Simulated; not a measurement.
# Sb4Br4Se4, PBE: a self-consistent calculation at fixed positions

Program: an electronic-structure code (development build), plane waves with its own PAW datasets. The cell is a known structure type with other elements put in, at an estimated volume. It was generated, and needn't be a real material.

## Input

Lengths are in Å, energies in eV and positions fractional. Keys for the starting density, mixing and convergence are left out.

```yaml
crystal:
  lattice:
    - [8.443613, 0.0, 0.0]
    - [0.0, 10.007624, 0.0]
    - [0.0, 0.0, 4.05825]
  atoms:
    - { symbol: Sb, position: [0.1205, 0.1326, 0.25] }
    - { symbol: Sb, position: [0.8795, 0.8674, 0.75] }
    - { symbol: Sb, position: [0.6205, 0.3674, 0.25] }
    - { symbol: Sb, position: [0.3795, 0.6326, 0.75] }
    - { symbol: Br, position: [0.5133, 0.8227, 0.25] }
    - { symbol: Br, position: [0.4867, 0.1773, 0.75] }
    - { symbol: Br, position: [0.0133, 0.6773, 0.25] }
    - { symbol: Br, position: [0.9867, 0.3227, 0.75] }
    - { symbol: Se, position: [0.8376, 0.0456, 0.25] }
    - { symbol: Se, position: [0.1624, 0.9544, 0.75] }
    - { symbol: Se, position: [0.3376, 0.4544, 0.25] }
    - { symbol: Se, position: [0.6624, 0.5456, 0.75] }
kpoints:
  mp_grid: { grid: [2, 2, 5], shift: [0.0, 0.0, 0.0] }
magnetization:
  spin_polarized: false
scf:
  occupations: { method: fermi_dirac }
  lower_state_search: "off"
hamiltonian:
  pseudopotentials: { kind: paw }
  xc: pbe
basis:
  ecutwfc: 420
```

## Result

- Free energy: -58951.7825 eV per cell, -4912.6485 eV per atom (its zero depends on the PAW datasets)
- Energy extrapolated to zero smearing: -58951.7822 eV per cell
- Valence electrons: 152
- k-points at the start of the run: 12
- Spin: not polarised

Electrons near each atom are the smooth valence density's integral over a sphere (radii in Å: Sb 1.40, Br 1.40, Se 1.40). The spheres may overlap, only waves up to 11 Å⁻¹ are summed, and the values aren't ionic charges.

| Atom | Electrons |
|---|---|
| Sb 1 | 12.95 |
| Sb 2 | 12.95 |
| Sb 3 | 12.95 |
| Sb 4 | 12.95 |
| Br 5 | 6.01 |
| Br 6 | 6.01 |
| Br 7 | 6.01 |
| Br 8 | 6.01 |
| Se 9 | 15.05 |
| Se 10 | 15.05 |
| Se 11 | 15.05 |
| Se 12 | 15.05 |

Long-wave Fourier components of the smooth valence density, as its integral over the cell times exp(-iG·r), in electrons:

| h k l | d, Å | Re | Im |
|---|---|---|---|
| 1 1 0 | 6.454 | 44.2 | 0.00 |
| 1 -1 0 | 6.454 | 44.2 | 0.00 |
| 0 2 0 | 5.004 | 28.8 | 0.00 |
| 1 2 0 | 4.305 | -7.38 | 0.00 |
| 1 -2 0 | 4.305 | 7.38 | 0.00 |
| 2 0 0 | 4.222 | -3.14 | 0.00 |
| 2 1 0 | 3.890 | -16.0 | 0.00 |
| 2 -1 0 | 3.890 | 16.0 | 0.00 |
| 0 1 1 | 3.761 | -30.0 | 0.00 |
| 0 1 -1 | 3.761 | 30.0 | 0.00 |
| 1 1 1 | 3.435 | 21.0 | 0.00 |
| 1 1 -1 | 3.435 | -21.0 | 0.00 |
| 1 -1 1 | 3.435 | 21.0 | 0.00 |
| 1 -1 -1 | 3.435 | -21.0 | 0.00 |

This state isn't known to be the ground state.
